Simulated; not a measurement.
# Cd4Tl4Zr4, a composed functional: a self-consistent calculation at fixed positions

Program: an electronic-structure code (development build), plane waves with its own PAW datasets. The cell is a known structure type with other elements put in, at an estimated volume, with no exact symmetry. It was generated, and needn't be a real material.

## Input

Lengths are in Å, energies in eV and positions fractional. Keys for the starting density, mixing and convergence are left out.

```yaml
crystal:
  lattice:
    - [8.19701491, 0.33808408, 0.00300217]
    - [0.20197445, 4.24672915, 0.0346005]
    - [0.00312643, 0.06030484, 8.34005737]
  atoms:
    - { symbol: Cd, position: [0.838448, 0.76056, 0.409699] }
    - { symbol: Cd, position: [0.653984, 0.240114, 0.914723] }
    - { symbol: Cd, position: [0.339014, 0.746668, 0.087993] }
    - { symbol: Cd, position: [0.158145, 0.255815, 0.589702] }
    - { symbol: Tl, position: [0.492708, 0.751658, 0.672319] }
    - { symbol: Tl, position: [0.004107, 0.256469, 0.166037] }
    - { symbol: Tl, position: [0.999982, 0.748536, 0.821872] }
    - { symbol: Tl, position: [0.496338, 0.246451, 0.325752] }
    - { symbol: Zr, position: [0.691556, 0.743065, 0.097463] }
    - { symbol: Zr, position: [0.803583, 0.220575, 0.589129] }
    - { symbol: Zr, position: [0.192286, 0.747582, 0.400692] }
    - { symbol: Zr, position: [0.304466, 0.234515, 0.896263] }
kpoints:
  mp_grid: { grid: [3, 4, 2], shift: [0.5, 0.5, 0.5] }
magnetization:
  spin_polarized: false
scf:
  occupations: { method: fermi_dirac }
  lower_state_search: "off"
hamiltonian:
  pseudopotentials: { kind: paw }
  xc: { exchange: r2scan, correlation: pbesol }
basis:
  ecutwfc: 500
```

## Result

- Free energy: -95801.4354 eV per cell, -7983.4529 eV per atom (its zero depends on the PAW datasets)
- Energy extrapolated to zero smearing: -95801.2760 eV per cell
- Valence electrons: 180
- k-points at the start of the run: 12
- Spin: not polarised

Electrons near each atom are the smooth valence density's integral over a sphere (radii in Å: Cd 1.40, Tl 1.40, Zr 1.40). The spheres may overlap, only waves up to 11 Å⁻¹ are summed, and the values aren't ionic charges.

| Atom | Electrons |
|---|---|
| Cd 1 | 19.10 |
| Cd 2 | 19.05 |
| Cd 3 | 19.05 |
| Cd 4 | 19.07 |
| Tl 5 | 11.31 |
| Tl 6 | 11.30 |
| Tl 7 | 11.31 |
| Tl 8 | 11.31 |
| Zr 9 | 10.01 |
| Zr 10 | 10.02 |
| Zr 11 | 10.00 |
| Zr 12 | 10.02 |

Long-wave Fourier components of the smooth valence density, as its integral over the cell times exp(-iG·r), in electrons:

| h k l | d, Å | Re | Im |
|---|---|---|---|
| 0 0 1 | 8.339 | 0.08 | -0.21 |
| 1 0 0 | 8.172 | -0.55 | -1.35 |
| 1 0 -1 | 5.838 | -24.8 | -0.55 |
| 1 0 1 | 5.836 | -22.3 | -0.30 |
| 0 1 0 | 4.234 | 2.82 | 0.18 |
| 0 0 2 | 4.170 | 18.8 | -0.51 |
| 2 0 0 | 4.086 | -13.9 | -0.67 |
| 1 1 0 | 3.904 | -0.92 | 3.19 |
| 0 1 1 | 3.799 | 17.9 | 0.98 |
| 0 1 -1 | 3.752 | -19.7 | -1.72 |
| 1 0 -2 | 3.715 | 20.3 | 2.78 |
| 1 0 2 | 3.714 | -20.8 | 1.17 |
| 2 0 -1 | 3.670 | -16.6 | -2.47 |
| 2 0 1 | 3.669 | 18.6 | -0.18 |

This state isn't known to be the ground state.
